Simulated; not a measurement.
# GdCo5, a composed functional: a self-consistent calculation at fixed positions

Program: an electronic-structure code (development build), plane waves with its own PAW datasets. The cell is a known structure type with other elements put in, at an estimated volume. It was generated, and needn't be a real material.

## Input

Lengths are in Å, energies in eV and positions fractional. Keys for the starting density, mixing and convergence are left out.

```yaml
crystal:
  lattice:
    - [2.481702, 4.298429, 0.0]
    - [-2.481702, 4.298429, 0.0]
    - [0.0, 0.0, 4.02137]
  atoms:
    - { symbol: Gd, position: [0.0, 0.0, 0.0] }
    - { symbol: Co, position: [0.5, 0.5, 0.5] }
    - { symbol: Co, position: [0.5, 0.0, 0.5] }
    - { symbol: Co, position: [0.0, 0.5, 0.5] }
    - { symbol: Co, position: [0.3333, 0.3334, 0.0] }
    - { symbol: Co, position: [0.6666, 0.6667, 0.0] }
kpoints:
  mp_grid: { grid: [4, 4, 5], shift: [0.0, 0.0, 0.0] }
magnetization:
  spin_polarized: false
scf:
  occupations: { method: fermi_dirac, width: 0.115 }
  lower_state_search: "off"
hamiltonian:
  pseudopotentials: { kind: paw }
  xc:
    exchange: { pbe: { weight: 1.0, kappa: 0.97, mu: 0.1488 } }
    correlation: lyp
basis:
  ecutwfc: 420
```

## Result

- Free energy: -34732.6155 eV per cell, -5788.7692 eV per atom (its zero depends on the PAW datasets)
- Energy extrapolated to zero smearing: -34731.9130 eV per cell
- Valence electrons: 103
- k-points at the start of the run: 21
- Spin: not polarised

Electrons near each atom are the smooth valence density's integral over a sphere (radii in Å: Gd 1.40, Co 1.39). The spheres may overlap, only waves up to 11 Å⁻¹ are summed, and the values aren't ionic charges.

| Atom | Electrons |
|---|---|
| Gd 1 | 15.88 |
| Co 2 | 16.92 |
| Co 3 | 16.92 |
| Co 4 | 16.92 |
| Co 5 | 16.84 |
| Co 6 | 16.84 |

Long-wave Fourier components of the smooth valence density, as its integral over the cell times exp(-iG·r), in electrons:

| h k l | d, Å | Re | Im |
|---|---|---|---|
| 0 1 0 | 4.298 | -15.6 | 0.00 |
| 1 0 0 | 4.298 | -15.6 | 0.00 |
| 1 1 0 | 4.298 | -15.6 | 0.00 |
| 0 0 1 | 4.021 | -1.25 | 0.00 |
| 0 1 1 | 2.937 | 10.3 | 0.00 |
| 0 1 -1 | 2.937 | 10.3 | 0.00 |
| 1 0 1 | 2.937 | 10.3 | 0.00 |
| 1 0 -1 | 2.937 | 10.3 | 0.00 |
| 1 1 1 | 2.937 | 10.3 | 0.00 |
| 1 1 -1 | 2.937 | 10.3 | 0.00 |
| 1 -1 0 | 2.482 | 19.9 | 0.01 |
| 1 2 0 | 2.482 | 19.9 | -0.01 |
| 2 1 0 | 2.482 | 19.9 | 0.01 |
| 0 2 0 | 2.149 | 27.5 | 0.01 |

This state isn't known to be the ground state.
